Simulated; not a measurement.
# Ni2P2TmKErTe2, PBE: a self-consistent calculation at fixed positions

Program: an electronic-structure code (development build), plane waves with its own PAW datasets. The cell is a stack of two films. It was generated, and needn't be a real material.

## Input

Lengths are in Å, energies in eV and positions fractional. Keys for the starting density, mixing and convergence are left out.

```yaml
crystal:
  lattice:
    - [3.989855, 0.047592, -0.033727]
    - [1.94376, -4.408073, -0.041264]
    - [-0.096017, 0.064614, 11.738789]
  atoms:
    - { symbol: Ni, position: [0.806681, 0.943698, 0.242398] }
    - { symbol: Ni, position: [0.329764, 0.808963, 0.078983] }
    - { symbol: P, position: [0.425584, 0.712769, 0.282693] }
    - { symbol: P, position: [0.777482, 0.944226, 0.011406] }
    - { symbol: Tm, position: [0.152327, 0.341889, 0.162723] }
    - { symbol: K, position: [0.263218, 0.494688, 0.463053] }
    - { symbol: Er, position: [0.554125, 0.807376, 0.765782] }
    - { symbol: Te, position: [0.849783, 0.170353, 0.636661] }
    - { symbol: Te, position: [0.172453, 0.431282, 0.895906] }
kpoints:
  mp_grid: { grid: [5, 4, 2], shift: [0.0, 0.0, 0.0] }
magnetization:
  spin_polarized: false
scf:
  occupations: { method: fermi_dirac }
  lower_state_search: "off"
hamiltonian:
  pseudopotentials: { kind: paw }
  xc: pbe
basis:
  ecutwfc: 420
```

## Result

- Free energy: -53690.8484 eV per cell, -5965.6498 eV per atom (its zero depends on the PAW datasets)
- Energy extrapolated to zero smearing: -53690.3507 eV per cell
- Valence electrons: 132
- k-points at the start of the run: 22
- Spin: not polarised

Electrons near each atom are the smooth valence density's integral over a sphere (radii in Å: Ni 1.38, P 1.39, Tm 1.40, K 1.40, Er 1.40, Te 1.40). The spheres may overlap, only waves up to 11 Å⁻¹ are summed, and the values aren't ionic charges.

| Atom | Electrons |
|---|---|
| Ni 1 | 17.68 |
| Ni 2 | 17.94 |
| P 3 | 4.66 |
| P 4 | 4.63 |
| Tm 5 | 20.99 |
| K 6 | 7.96 |
| Er 7 | 20.04 |
| Te 8 | 14.26 |
| Te 9 | 14.20 |

Long-wave Fourier components of the smooth valence density, as its integral over the cell times exp(-iG·r), in electrons:

| h k l | d, Å | Re | Im |
|---|---|---|---|
| 0 0 1 | 11.737 | 27.6 | -9.79 |
| 0 0 2 | 5.869 | -27.2 | -25.9 |
| 0 1 0 | 4.431 | 6.81 | 8.84 |
| 0 1 -1 | 4.161 | 0.89 | 12.8 |
| 0 1 1 | 4.130 | -5.38 | 7.22 |
| 0 0 3 | 3.912 | -18.9 | -3.01 |
| 1 0 0 | 3.670 | 2.01 | -13.3 |
| 1 1 0 | 3.605 | -14.5 | 2.06 |
| 0 1 -2 | 3.555 | -7.90 | 6.89 |
| 0 1 2 | 3.517 | -27.3 | -21.0 |
| 1 0 -1 | 3.513 | 11.7 | -7.28 |
| 1 0 1 | 3.492 | -13.9 | -37.4 |
| 1 1 -1 | 3.466 | -33.7 | -8.80 |
| 1 1 1 | 3.428 | 1.44 | -6.39 |

This state isn't known to be the ground state.
